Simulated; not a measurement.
# Rh4Sn4, r2SCAN: a self-consistent calculation at fixed positions

Program: an electronic-structure code (development build), plane waves with its own PAW datasets. The cell matches entry 7221174 of the Crystallography Open Database, at 1.049 times its volume per atom.

## Input

Lengths are in Å, energies in eV and positions fractional. Keys for the starting density, mixing and convergence are left out.

```yaml
crystal:
  lattice:
    - [5.2139058, 0.0, 0.0]
    - [0.0, 5.2139058, 0.0]
    - [0.0, 0.0, 5.2139058]
  atoms:
    - { symbol: Rh, position: [0.1, 0.1, 0.1] }
    - { symbol: Rh, position: [0.4, 0.9, 0.6] }
    - { symbol: Rh, position: [0.6, 0.4, 0.9] }
    - { symbol: Rh, position: [0.9, 0.6, 0.4] }
    - { symbol: Sn, position: [0.4, 0.4, 0.4] }
    - { symbol: Sn, position: [0.1, 0.6, 0.9] }
    - { symbol: Sn, position: [0.9, 0.1, 0.6] }
    - { symbol: Sn, position: [0.6, 0.9, 0.1] }
kpoints:
  mp_grid: { grid: [4, 4, 4], shift: [0.5, 0.5, 0.5] }
magnetization:
  spin_polarized: false
scf:
  occupations: { method: fermi_dirac }
  lower_state_search: "off"
hamiltonian:
  pseudopotentials: { kind: paw }
  xc: r2scan
basis:
  ecutwfc: 500
```

## Result

- Free energy: -49819.0666 eV per cell, -6227.3833 eV per atom (its zero depends on the PAW datasets)
- Energy extrapolated to zero smearing: -49819.0218 eV per cell
- Valence electrons: 124
- k-points at the start of the run: 4
- Spin: not polarised

Electrons near each atom are the smooth valence density's integral over a sphere (radii in Å: Rh 1.40, Sn 1.40). The spheres may overlap, only waves up to 11 Å⁻¹ are summed, and the values aren't ionic charges.

| Atom | Electrons |
|---|---|
| Rh 1 | 16.29 |
| Rh 2 | 16.29 |
| Rh 3 | 16.29 |
| Rh 4 | 16.29 |
| Sn 5 | 12.35 |
| Sn 6 | 12.35 |
| Sn 7 | 12.35 |
| Sn 8 | 12.35 |

Long-wave Fourier components of the smooth valence density, as its integral over the cell times exp(-iG·r), in electrons:

| h k l | d, Å | Re | Im |
|---|---|---|---|
| 0 1 1 | 3.687 | 0.00 | -5.65 |
| 0 1 -1 | 3.687 | 0.00 | -5.65 |
| 1 0 1 | 3.687 | 0.00 | -5.65 |
| 1 0 -1 | 3.687 | 0.00 | 5.65 |
| 1 1 0 | 3.687 | 0.00 | -5.65 |
| 1 -1 0 | 3.687 | 0.00 | -5.65 |
| 1 1 1 | 3.010 | 5.59 | 15.3 |
| 1 1 -1 | 3.010 | 5.59 | -15.3 |
| 1 -1 1 | 3.010 | 5.59 | -15.3 |
| 1 -1 -1 | 3.010 | 5.59 | 15.3 |
| 0 0 2 | 2.607 | 20.5 | 0.00 |
| 0 2 0 | 2.607 | 20.5 | 0.00 |
| 2 0 0 | 2.607 | 20.5 | 0.00 |
| 0 1 2 | 2.332 | 0.00 | -44.9 |

This state isn't known to be the ground state.
